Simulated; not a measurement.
# Ir2Sr6, PBE0: a self-consistent calculation at fixed positions

Program: an electronic-structure code (development build), plane waves with its own PAW datasets. The cell is a known structure type with other elements put in, at an estimated volume. It was generated, and needn't be a real material.

## Input

Lengths are in Å, energies in eV and positions fractional. Keys for the starting density, mixing and convergence are left out.

```yaml
crystal:
  lattice:
    - [0.0, -3.705148, 5.460394]
    - [3.002452, -2.171017, -5.460394]
    - [4.248949, 2.171017, 5.460394]
  atoms:
    - { symbol: Ir, position: [0.0, 0.0, 0.0] }
    - { symbol: Ir, position: [0.5, 0.5, 0.5] }
    - { symbol: Sr, position: [0.417, 0.917, 0.75] }
    - { symbol: Sr, position: [0.083, 0.25, 0.75] }
    - { symbol: Sr, position: [0.75, 0.583, 0.75] }
    - { symbol: Sr, position: [0.583, 0.083, 0.25] }
    - { symbol: Sr, position: [0.917, 0.75, 0.25] }
    - { symbol: Sr, position: [0.25, 0.417, 0.25] }
kpoints:
  mp_grid: { grid: [2, 2, 2], shift: [0, 0, 0] }
magnetization:
  spin_polarized: false
scf:
  occupations: { method: fermi_dirac }
hamiltonian:
  pseudopotentials: { kind: paw }
  xc: pbe0
basis:
  ecutwfc: 420
```

## Result

The hybrid ran on the mesh above. Its free energy and density were then corrected to a 4×4×3 mesh, by adding the change that a PBE run showed between the two meshes.

- Free energy: -45145.1792 eV per cell, -5643.1474 eV per atom (its zero depends on the PAW datasets)
- Valence electrons: 94
- k-points at the start of the run: 4
- Spin: not polarised

Electrons near each atom are the smooth valence density's integral over a sphere (radii in Å: Ir 1.40, Sr 1.40). The spheres may overlap, only waves up to 11 Å⁻¹ are summed, and the values aren't ionic charges.

| Atom | Electrons |
|---|---|
| Ir 1 | 16.37 |
| Ir 2 | 16.37 |
| Sr 3 | 8.28 |
| Sr 4 | 8.28 |
| Sr 5 | 8.28 |
| Sr 6 | 8.28 |
| Sr 7 | 8.28 |
| Sr 8 | 8.28 |

Long-wave Fourier components of the smooth valence density, as its integral over the cell times exp(-iG·r), in electrons:

| h k l | d, Å | Re | Im |
|---|---|---|---|
| 0 1 -1 | 4.862 | 28.1 | 0.00 |
| 1 0 1 | 4.862 | 28.1 | 0.00 |
| 1 -1 0 | 4.862 | 28.1 | 0.00 |
| 1 0 -1 | 3.596 | 23.6 | 0.00 |
| 0 1 1 | 3.596 | 23.6 | 0.00 |
| 1 -1 2 | 3.596 | 23.6 | 0.00 |
| 1 1 0 | 3.299 | 6.72 | 0.00 |
| 1 -2 1 | 3.299 | 6.71 | 0.00 |
| 2 -1 1 | 3.299 | 6.71 | 0.00 |
| 0 0 2 | 3.085 | -8.02 | 0.00 |
| 1 -2 0 | 2.909 | -23.2 | 0.00 |
| 1 1 1 | 2.909 | 23.2 | 0.00 |
| 1 1 -1 | 2.909 | -23.2 | 0.00 |
| 1 -2 2 | 2.909 | 23.2 | 0.00 |

This state isn't known to be the ground state.
